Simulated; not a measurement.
# GdB6, PBE: a self-consistent calculation at fixed positions

Program: an electronic-structure code (development build), plane waves with its own PAW datasets. The cell matches entry 1009053 of the Crystallography Open Database, at 0.984 times its volume per atom.

## Input

Lengths are in Å, energies in eV and positions fractional. Keys for the starting density, mixing and convergence are left out.

```yaml
crystal:
  lattice:
    - [4.09032014, 0.0, 0.0]
    - [0.0, 4.09032014, 0.0]
    - [0.0, 0.0, 4.09032014]
  atoms:
    - { symbol: Gd, position: [0.0, 0.0, 0.0] }
    - { symbol: B, position: [0.207, 0.5, 0.5] }
    - { symbol: B, position: [0.5, 0.207, 0.5] }
    - { symbol: B, position: [0.793, 0.5, 0.5] }
    - { symbol: B, position: [0.5, 0.793, 0.5] }
    - { symbol: B, position: [0.5, 0.5, 0.207] }
    - { symbol: B, position: [0.5, 0.5, 0.793] }
kpoints:
  mp_grid: { grid: [5, 5, 5], shift: [0.5, 0.5, 0.5] }
magnetization:
  spin_polarized: true
scf:
  occupations: { method: fermi_dirac }
hamiltonian:
  pseudopotentials: { kind: paw }
  xc: pbe
basis:
  ecutwfc: 420
```

## Result

- Free energy: -10270.7259 eV per cell, -1467.2466 eV per atom (its zero depends on the PAW datasets)
- Energy extrapolated to zero smearing: -10270.6828 eV per cell
- Valence electrons: 36
- k-points at the start of the run: 10
- Spin: collinear
- Total spin moment of the cell: about 6.7 μB

Electrons near each atom are the smooth valence density's integral over a sphere (radii in Å: Gd 1.40, B 1.15). The spheres may overlap, only waves up to 11 Å⁻¹ are summed, and the values aren't ionic charges. The spin moments are the program's own, from other spheres that don't overlap.

| Atom | Electrons | Spin moment, μB |
|---|---|---|
| Gd 1 | 15.66 | 6.69 |
| B 2 | 3.77 | 0.00 |
| B 3 | 3.77 | 0.00 |
| B 4 | 3.77 | 0.00 |
| B 5 | 3.77 | 0.00 |
| B 6 | 3.77 | 0.00 |
| B 7 | 3.77 | 0.00 |

Long-wave Fourier components of the smooth valence density, as its integral over the cell times exp(-iG·r), in electrons:

| h k l | d, Å | Re | Im |
|---|---|---|---|
| 0 0 1 | 4.090 | 5.88 | 0.00 |
| 0 1 0 | 4.090 | 5.88 | 0.00 |
| 1 0 0 | 4.090 | 5.88 | 0.00 |
| 0 1 1 | 2.892 | 11.4 | 0.00 |
| 0 1 -1 | 2.892 | 11.4 | 0.00 |
| 1 0 1 | 2.892 | 11.4 | 0.00 |
| 1 0 -1 | 2.892 | 11.4 | 0.00 |
| 1 1 0 | 2.892 | 11.4 | 0.00 |
| 1 -1 0 | 2.892 | 11.4 | 0.00 |
| 1 1 1 | 2.361 | 9.73 | 0.00 |
| 1 1 -1 | 2.361 | 9.73 | 0.00 |
| 1 -1 1 | 2.361 | 9.73 | 0.00 |
| 1 -1 -1 | 2.361 | 9.73 | 0.00 |
| 0 0 2 | 2.045 | 8.19 | 0.00 |

This state isn't known to be the ground state.
